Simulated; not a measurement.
# YGa2, a composed functional: a self-consistent calculation at fixed positions

Program: an electronic-structure code (development build), plane waves with its own PAW datasets. The cell is a known structure type with other elements put in, then strained and with its atoms displaced. It was generated, and needn't be a real material.

## Input

Lengths are in Å, energies in eV and positions fractional. Keys for the starting density, mixing and convergence are left out.

```yaml
crystal:
  lattice:
    - [4.275578, -0.020689, -0.081558]
    - [-2.155706, 3.633762, 0.041259]
    - [-0.081558, 0.000554, 4.169244]
  atoms:
    - { symbol: "Y", position: [0.021414, 0.992903, 0.003148] }
    - { symbol: Ga, position: [0.305066, 0.670555, 0.531823] }
    - { symbol: Ga, position: [0.668129, 0.349825, 0.509428] }
kpoints:
  mp_grid: { grid: [5, 5, 4], shift: [0.0, 0.5, 0.0] }
magnetization:
  spin_polarized: false
scf:
  occupations: { method: fermi_dirac }
  lower_state_search: "off"
hamiltonian:
  pseudopotentials: { kind: paw }
  xc: { exchange: { b88: 0.9, rpbe: 0.1 }, correlation: lda }
basis:
  ecutwfc: 420
```

## Result

- Free energy: -11560.5625 eV per cell, -3853.5208 eV per atom (its zero depends on the PAW datasets)
- Energy extrapolated to zero smearing: -11560.5385 eV per cell
- Valence electrons: 37
- k-points at the start of the run: 51
- Spin: not polarised

Electrons near each atom are the smooth valence density's integral over a sphere (radii in Å: Y 1.40, Ga 1.40). The spheres may overlap, only waves up to 11 Å⁻¹ are summed, and the values aren't ionic charges.

| Atom | Electrons |
|---|---|
| Y 1 | 8.88 |
| Ga 2 | 12.35 |
| Ga 3 | 12.35 |

Long-wave Fourier components of the smooth valence density, as its integral over the cell times exp(-iG·r), in electrons:

| h k l | d, Å | Re | Im |
|---|---|---|---|
| 0 0 1 | 4.167 | -13.8 | 2.60 |
| 1 -1 0 | 3.697 | -4.63 | -2.81 |
| 1 0 0 | 3.665 | -2.09 | -1.58 |
| 0 1 0 | 3.623 | -4.42 | 0.98 |
| 1 -1 -1 | 2.812 | 15.0 | 2.15 |
| 1 0 -1 | 2.798 | 10.8 | 0.76 |
| 0 1 -1 | 2.734 | 14.9 | 0.97 |
| 0 1 1 | 2.734 | 12.7 | -1.46 |
| 1 -1 1 | 2.720 | 12.9 | -0.75 |
| 1 0 1 | 2.708 | 12.8 | -1.08 |
| 2 -1 0 | 2.136 | 17.1 | 2.31 |
| 1 -2 0 | 2.112 | 17.2 | 2.33 |
| 1 1 0 | 2.094 | 17.3 | 0.00 |
| 0 0 2 | 2.083 | 16.7 | -3.72 |

This state isn't known to be the ground state.
